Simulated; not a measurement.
# C4O8, r2SCAN: a self-consistent calculation at fixed positions

Program: an electronic-structure code (development build), plane waves with its own PAW datasets. The cell is strained, with displaced atoms. It was generated, and needn't be a real material.

## Input

Lengths are in Å, energies in eV and positions fractional. Keys for the starting density, mixing and convergence are left out.

```yaml
crystal:
  lattice:
    - [5.66194205, -0.00959511, -0.00853686]
    - [-0.00959511, 5.66717268, -0.02467586]
    - [-0.00853686, -0.02467586, 5.63980019]
  atoms:
    - { symbol: C, position: [0.00430356, 0.00409746, 0.99789669] }
    - { symbol: C, position: [0.50490191, 0.00251592, 0.50294731] }
    - { symbol: C, position: [0.49886316, 0.49921491, 0.9940806] }
    - { symbol: C, position: [0.00124172, 0.50303277, 0.48330946] }
    - { symbol: O, position: [0.10708627, 0.11408551, 0.10568671] }
    - { symbol: O, position: [0.40174877, 0.88841794, 0.60571804] }
    - { symbol: O, position: [0.60811154, 0.39159148, 0.8936193] }
    - { symbol: O, position: [0.89285979, 0.60674206, 0.38728836] }
    - { symbol: O, position: [0.89568673, 0.87867099, 0.89502758] }
    - { symbol: O, position: [0.60892552, 0.11696203, 0.39205502] }
    - { symbol: O, position: [0.39518358, 0.61249881, 0.11822488] }
    - { symbol: O, position: [0.11433467, 0.39406614, 0.60849992] }
kpoints:
  mp_grid: { grid: [3, 3, 3], shift: [0.5, 0.0, 0.0] }
magnetization:
  spin_polarized: false
scf:
  occupations: { method: methfessel_paxton, width: 0.0172 }
  lower_state_search: "off"
hamiltonian:
  pseudopotentials: { kind: paw }
  xc: r2scan
basis:
  ecutwfc: 500
```

## Result

- Free energy: -5545.4246 eV per cell, -462.1187 eV per atom (its zero depends on the PAW datasets)
- Energy extrapolated to zero smearing: -5545.4246 eV per cell
- Valence electrons: 64
- k-points at the start of the run: 14
- Spin: not polarised

Electrons near each atom are the smooth valence density's integral over a sphere (radii in Å: C 1.06, O 0.95). The spheres may overlap, only waves up to 11 Å⁻¹ are summed, and the values aren't ionic charges.

| Atom | Electrons |
|---|---|
| C 1 | 7.07 |
| C 2 | 7.14 |
| C 3 | 7.01 |
| C 4 | 7.03 |
| O 5 | 6.30 |
| O 6 | 6.29 |
| O 7 | 6.31 |
| O 8 | 6.37 |
| O 9 | 6.19 |
| O 10 | 6.23 |
| O 11 | 6.15 |
| O 12 | 6.11 |

Long-wave Fourier components of the smooth valence density, as its integral over the cell times exp(-iG·r), in electrons:

| h k l | d, Å | Re | Im |
|---|---|---|---|
| 0 1 0 | 5.667 | -0.71 | 0.09 |
| 1 0 0 | 5.662 | -0.28 | 0.05 |
| 0 0 1 | 5.640 | -0.01 | -0.60 |
| 0 1 -1 | 4.015 | 0.23 | -0.23 |
| 1 0 -1 | 4.002 | 0.55 | 0.32 |
| 1 1 0 | 3.999 | -0.35 | 0.28 |
| 1 0 1 | 3.990 | 0.69 | -0.22 |
| 0 1 1 | 3.980 | -0.02 | 0.57 |
| 1 -1 1 | 3.276 | 26.5 | -0.33 |
| 1 1 -1 | 3.275 | 26.1 | -0.36 |
| 1 -1 -1 | 3.263 | 26.2 | -1.08 |
| 1 1 1 | 3.249 | 25.3 | -0.81 |
| 0 2 0 | 2.833 | 13.2 | -0.26 |
| 2 0 0 | 2.831 | 15.5 | -0.53 |

This state isn't known to be the ground state.
